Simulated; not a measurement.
# Mn2Ba2Ge2, r2SCAN: a self-consistent calculation at fixed positions

Program: an electronic-structure code (development build), plane waves with its own PAW datasets. The cell is a known structure type with other elements put in, at an estimated volume. It was generated, and needn't be a real material.

## Input

Lengths are in Å, energies in eV and positions fractional. Keys for the starting density, mixing and convergence are left out.

```yaml
crystal:
  lattice:
    - [4.498346, 0.0, 0.0]
    - [0.0, 4.498346, 0.0]
    - [0.0, 0.0, 7.688082]
  atoms:
    - { symbol: Mn, position: [0.0, 0.0, 0.0] }
    - { symbol: Mn, position: [0.5, 0.5, 0.0] }
    - { symbol: Ba, position: [0.5, 0.0, 0.6665] }
    - { symbol: Ba, position: [0.0, 0.5, 0.3335] }
    - { symbol: Ge, position: [0.5, 0.0, 0.2056] }
    - { symbol: Ge, position: [0.0, 0.5, 0.7944] }
kpoints:
  mp_grid: { grid: [4, 4, 3], shift: [0.5, 0.5, 0.0] }
magnetization:
  spin_polarized: false
scf:
  occupations: { method: fermi_dirac }
  lower_state_search: "off"
hamiltonian:
  pseudopotentials: { kind: paw }
  xc: r2scan
basis:
  ecutwfc: 500
```

## Result

- Free energy: -28340.4685 eV per cell, -4723.4114 eV per atom (its zero depends on the PAW datasets)
- Energy extrapolated to zero smearing: -28340.2860 eV per cell
- Valence electrons: 78
- k-points at the start of the run: 6
- Spin: not polarised

Electrons near each atom are the smooth valence density's integral over a sphere (radii in Å: Mn 1.40, Ba 1.40, Ge 1.40). The spheres may overlap, only waves up to 11 Å⁻¹ are summed, and the values aren't ionic charges.

| Atom | Electrons |
|---|---|
| Mn 1 | 14.11 |
| Mn 2 | 14.11 |
| Ba 3 | 7.39 |
| Ba 4 | 7.39 |
| Ge 5 | 12.94 |
| Ge 6 | 12.94 |

Long-wave Fourier components of the smooth valence density, as its integral over the cell times exp(-iG·r), in electrons:

| h k l | d, Å | Re | Im |
|---|---|---|---|
| 0 0 1 | 7.688 | 27.3 | 0.00 |
| 0 1 1 | 3.883 | 0.00 | -12.6 |
| 0 1 -1 | 3.883 | 0.00 | 12.6 |
| 1 0 1 | 3.883 | 0.00 | 12.6 |
| 1 0 -1 | 3.883 | 0.00 | -12.6 |
| 0 0 2 | 3.844 | -0.24 | 0.00 |
| 1 1 0 | 3.181 | -6.21 | 0.00 |
| 1 -1 0 | 3.181 | -6.21 | 0.00 |
| 1 1 1 | 2.939 | 18.7 | 0.00 |
| 1 1 -1 | 2.939 | 18.7 | 0.00 |
| 1 -1 1 | 2.939 | 18.7 | 0.00 |
| 1 -1 -1 | 2.939 | 18.7 | 0.00 |
| 0 1 2 | 2.922 | 0.00 | -15.6 |
| 0 1 -2 | 2.922 | 0.00 | 15.6 |

This state isn't known to be the ground state.
